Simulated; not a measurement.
# F4Fe2, r2SCAN50: a self-consistent calculation at fixed positions

Program: an electronic-structure code (development build), plane waves with its own PAW datasets. The cell is a known structure type with other elements put in, at an estimated volume. It was generated, and needn't be a real material.

## Input

Lengths are in Å, energies in eV and positions fractional. Keys for the starting density, mixing and convergence are left out.

```yaml
crystal:
  lattice:
    - [4.632427, 0.0, 0.0]
    - [0.0, 4.632427, 0.0]
    - [0.0, 0.0, 3.072145]
  atoms:
    - { symbol: F, position: [0.30369, 0.30369, 0.0] }
    - { symbol: F, position: [0.19631, 0.80369, 0.5] }
    - { symbol: F, position: [0.69631, 0.69631, 0.0] }
    - { symbol: F, position: [0.80369, 0.19631, 0.5] }
    - { symbol: Fe, position: [0.0, 0.0, 0.0], spin: 4.0 }
    - { symbol: Fe, position: [0.5, 0.5, 0.5], spin: -4.0 }
kpoints:
  mp_grid: { grid: [4, 4, 6], shift: [0, 0, 0] }
magnetization:
  spin_polarized: true
scf:
  occupations: { method: fermi_dirac, width: 0.0738 }
hamiltonian:
  pseudopotentials: { kind: paw }
  xc: r2scan50
basis:
  ecutwfc: 500
```

## Result

- Free energy: -12206.8247 eV per cell, -2034.4708 eV per atom (its zero depends on the PAW datasets)
- Energy extrapolated to zero smearing: -12206.8247 eV per cell
- Valence electrons: 60
- k-points at the start of the run: 28
- Spin: collinear
- Total spin moment of the cell: about 0.0 μB

Electrons near each atom are the smooth valence density's integral over a sphere (radii in Å: F 0.96, Fe 1.40). The spheres may overlap, only waves up to 11 Å⁻¹ are summed, and the values aren't ionic charges. The spin moments are the program's own, from other spheres that don't overlap.

| Atom | Electrons | Spin moment, μB |
|---|---|---|
| F 1 | 6.87 | -0.02 |
| F 2 | 6.87 | 0.02 |
| F 3 | 6.87 | -0.02 |
| F 4 | 6.87 | 0.02 |
| Fe 5 | 15.71 | 3.52 |
| Fe 6 | 15.71 | -3.52 |

Long-wave Fourier components of the smooth valence density, as its integral over the cell times exp(-iG·r), in electrons:

| h k l | d, Å | Re | Im |
|---|---|---|---|
| 1 1 0 | 3.276 | 26.1 | 0.00 |
| 1 -1 0 | 3.276 | 26.1 | 0.00 |
| 0 1 1 | 2.560 | 14.0 | 0.00 |
| 0 1 -1 | 2.560 | 14.0 | 0.00 |
| 1 0 1 | 2.560 | 14.0 | 0.00 |
| 1 0 -1 | 2.560 | 14.0 | 0.00 |
| 0 2 0 | 2.316 | 4.83 | 0.00 |
| 2 0 0 | 2.316 | 4.83 | 0.00 |
| 1 1 1 | 2.241 | -16.0 | 0.00 |
| 1 1 -1 | 2.241 | -16.0 | 0.00 |
| 1 -1 1 | 2.241 | 16.0 | 0.00 |
| 1 -1 -1 | 2.241 | 16.0 | 0.00 |
| 1 2 0 | 2.072 | 10.1 | 0.00 |
| 1 -2 0 | 2.072 | -10.1 | 0.00 |

This state isn't known to be the ground state. A hybrid can settle in a wrong state on a partly filled d or f shell, so these values are doubtful.
